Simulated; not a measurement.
# RbBr, LDA with spin-orbit coupling: a self-consistent calculation at fixed positions

Program: an electronic-structure code (development build), plane waves with its own PAW datasets. The cell is a known structure type with other elements put in, at an estimated volume. It was generated, and needn't be a real material.

## Input

Lengths are in Å, energies in eV and positions fractional. Keys for the starting density, mixing and convergence are left out.

```yaml
crystal:
  lattice:
    - [3.846064, 0.0, 0.0]
    - [0.0, 3.846064, 0.0]
    - [0.0, 0.0, 3.846064]
  atoms:
    - { symbol: Rb, position: [0.0, 0.0, 0.0] }
    - { symbol: Br, position: [0.5, 0.5, 0.5] }
kpoints:
  mp_grid: { grid: [5, 5, 5], shift: [0.5, 0.5, 0.5] }
magnetization:
  noncollinear: true
  spin_orbit: true
scf:
  occupations: { method: cold, width: 0.0103 }
hamiltonian:
  pseudopotentials: { kind: paw_fr }
  xc: lda
basis:
  ecutwfc: 420
```

## Result

- Free energy: -5868.9244 eV per cell, -2934.4622 eV per atom (its zero depends on the PAW datasets)
- Energy extrapolated to zero smearing: -5868.9244 eV per cell
- Valence electrons: 16
- k-points at the start of the run: 10
- Spin: spinor wavefunctions, with every site's spin moment under 0.01 μB

Electrons near each atom are the smooth valence density's integral over a sphere (radii in Å: Rb 1.40, Br 1.40). The spheres may overlap, only waves up to 11 Å⁻¹ are summed, and the values aren't ionic charges.

| Atom | Electrons |
|---|---|
| Rb 1 | 7.48 |
| Br 2 | 6.13 |

Long-wave Fourier components of the smooth valence density, as its integral over the cell times exp(-iG·r), in electrons:

| h k l | d, Å | Re | Im |
|---|---|---|---|
| 0 0 1 | 3.846 | 1.21 | 0.00 |
| 0 1 0 | 3.846 | 1.21 | 0.00 |
| 1 0 0 | 3.846 | 1.21 | 0.00 |
| 0 1 1 | 2.720 | 5.96 | 0.00 |
| 0 1 -1 | 2.720 | 5.96 | 0.00 |
| 1 0 1 | 2.720 | 5.96 | 0.00 |
| 1 0 -1 | 2.720 | 5.96 | 0.00 |
| 1 1 0 | 2.720 | 5.96 | 0.00 |
| 1 -1 0 | 2.720 | 5.96 | 0.00 |
| 1 1 1 | 2.220 | 1.25 | 0.00 |
| 1 1 -1 | 2.220 | 1.25 | 0.00 |
| 1 -1 1 | 2.220 | 1.25 | 0.00 |
| 1 -1 -1 | 2.220 | 1.25 | 0.00 |
| 0 0 2 | 1.923 | 2.18 | 0.00 |

This state isn't known to be the ground state.
